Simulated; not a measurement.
# SmCo2Bi2, PBE: a self-consistent calculation at fixed positions

Program: an electronic-structure code (development build), plane waves with its own PAW datasets. The cell is a known structure type with other elements put in, then strained and with its atoms displaced. It was generated, and needn't be a real material.

## Input

Lengths are in Å, energies in eV and positions fractional. Keys for the starting density, mixing and convergence are left out.

```yaml
crystal:
  lattice:
    - [-0.051271, 4.609324, -0.040665]
    - [4.548674, -0.051271, -0.027099]
    - [2.279837, 2.325748, -5.258201]
  atoms:
    - { symbol: Sm, position: [0.906604, 0.965955, 0.086767] }
    - { symbol: Co, position: [0.755825, 0.187089, 0.534973] }
    - { symbol: Co, position: [0.304453, 0.793041, 0.484544] }
    - { symbol: Bi, position: [0.382184, 0.470679, 0.258183] }
    - { symbol: Bi, position: [0.663858, 0.682532, 0.763793] }
kpoints:
  mp_grid: { grid: [4, 4, 4], shift: [0.5, 0.5, 0.5] }
magnetization:
  spin_polarized: false
scf:
  occupations: { method: fermi_dirac }
  lower_state_search: "off"
hamiltonian:
  pseudopotentials: { kind: paw }
  xc: pbe
basis:
  ecutwfc: 420
```

## Result

- Free energy: -43282.2913 eV per cell, -8656.4583 eV per atom (its zero depends on the PAW datasets)
- Energy extrapolated to zero smearing: -43281.8178 eV per cell
- Valence electrons: 80
- k-points at the start of the run: 32
- Spin: not polarised

Electrons near each atom are the smooth valence density's integral over a sphere (radii in Å: Sm 1.40, Co 1.39, Bi 1.40). The spheres may overlap, only waves up to 11 Å⁻¹ are summed, and the values aren't ionic charges.

| Atom | Electrons |
|---|---|
| Sm 1 | 13.75 |
| Co 2 | 16.89 |
| Co 3 | 16.73 |
| Bi 4 | 13.23 |
| Bi 5 | 13.33 |

Long-wave Fourier components of the smooth valence density, as its integral over the cell times exp(-iG·r), in electrons:

| h k l | d, Å | Re | Im |
|---|---|---|---|
| 0 0 1 | 5.223 | -19.0 | -4.75 |
| 1 0 1 | 4.244 | -5.08 | 4.07 |
| 0 1 1 | 4.188 | -5.68 | 3.27 |
| 1 0 0 | 4.188 | -8.19 | 9.04 |
| 0 1 0 | 4.151 | 5.86 | 10.6 |
| 1 -1 0 | 3.274 | -0.51 | 15.6 |
| 1 1 1 | 3.201 | -2.52 | -3.82 |
| 1 0 2 | 2.803 | 19.4 | -7.61 |
| 0 1 2 | 2.781 | 14.5 | -12.6 |
| 1 -1 1 | 2.779 | 33.0 | -7.63 |
| 1 -1 -1 | 2.769 | 25.9 | 0.49 |
| 1 1 2 | 2.755 | 30.8 | -8.15 |
| 1 0 -1 | 2.755 | 21.5 | 5.40 |
| 0 1 -1 | 2.749 | 2.16 | 0.62 |

This state isn't known to be the ground state.
